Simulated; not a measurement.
# Pd2CeIn3, r2SCAN: a self-consistent calculation at fixed positions

Program: an electronic-structure code (development build), plane waves with its own PAW datasets. The cell is a known structure type with other elements put in, then strained and with its atoms displaced. It was generated, and needn't be a real material.

## Input

Lengths are in Å, energies in eV and positions fractional. Keys for the starting density, mixing and convergence are left out.

```yaml
crystal:
  lattice:
    - [5.629509, 0.143575, -0.138804]
    - [-2.690415, 4.846801, 0.08738]
    - [-0.109412, 0.016364, 4.428019]
  atoms:
    - { symbol: Pd, position: [0.348197, 0.677617, 0.00583] }
    - { symbol: Pd, position: [0.675146, 0.347046, 0.992884] }
    - { symbol: Ce, position: [0.987382, 0.001132, 0.994316] }
    - { symbol: In, position: [0.482667, 0.992091, 0.489491] }
    - { symbol: In, position: [0.492012, 0.489955, 0.501791] }
    - { symbol: In, position: [0.021025, 0.509782, 0.498817] }
kpoints:
  mp_grid: { grid: [4, 4, 4], shift: [0.5, 0.0, 0.0] }
magnetization:
  spin_polarized: false
scf:
  occupations: { method: fermi_dirac, width: 0.0481 }
  lower_state_search: standard
hamiltonian:
  pseudopotentials: { kind: paw }
  xc: r2scan
basis:
  ecutwfc: 500
```

## Result

- Free energy: -37399.7069 eV per cell, -6233.2845 eV per atom (its zero depends on the PAW datasets)
- Energy extrapolated to zero smearing: -37399.6793 eV per cell
- Valence electrons: 87
- k-points at the start of the run: 32
- Spin: not polarised

Electrons near each atom are the smooth valence density's integral over a sphere (radii in Å: Pd 1.40, Ce 1.40, In 1.40). The spheres may overlap, only waves up to 11 Å⁻¹ are summed, and the values aren't ionic charges.

| Atom | Electrons |
|---|---|
| Pd 1 | 17.48 |
| Pd 2 | 17.42 |
| Ce 3 | 9.21 |
| In 4 | 11.74 |
| In 5 | 11.78 |
| In 6 | 11.72 |

Long-wave Fourier components of the smooth valence density, as its integral over the cell times exp(-iG·r), in electrons:

| h k l | d, Å | Re | Im |
|---|---|---|---|
| 1 0 0 | 4.989 | -18.1 | -1.22 |
| 0 1 0 | 4.914 | -17.7 | 1.63 |
| 1 -1 0 | 4.774 | -16.7 | 0.60 |
| 0 0 1 | 4.424 | 7.13 | -0.23 |
| 1 0 -1 | 3.377 | 1.55 | 3.23 |
| 1 -1 -1 | 3.323 | 0.59 | -0.42 |
| 0 1 1 | 3.303 | 1.62 | 0.06 |
| 0 1 -1 | 3.273 | -0.27 | 1.07 |
| 1 0 1 | 3.247 | -0.61 | 4.28 |
| 1 -1 1 | 3.172 | 1.99 | 1.19 |
| 1 1 0 | 2.895 | 19.4 | -2.04 |
| 2 -1 0 | 2.809 | 18.8 | 1.49 |
| 1 -2 0 | 2.769 | 18.5 | 2.55 |
| 2 0 0 | 2.494 | 12.4 | 2.16 |

This state isn't known to be the ground state.
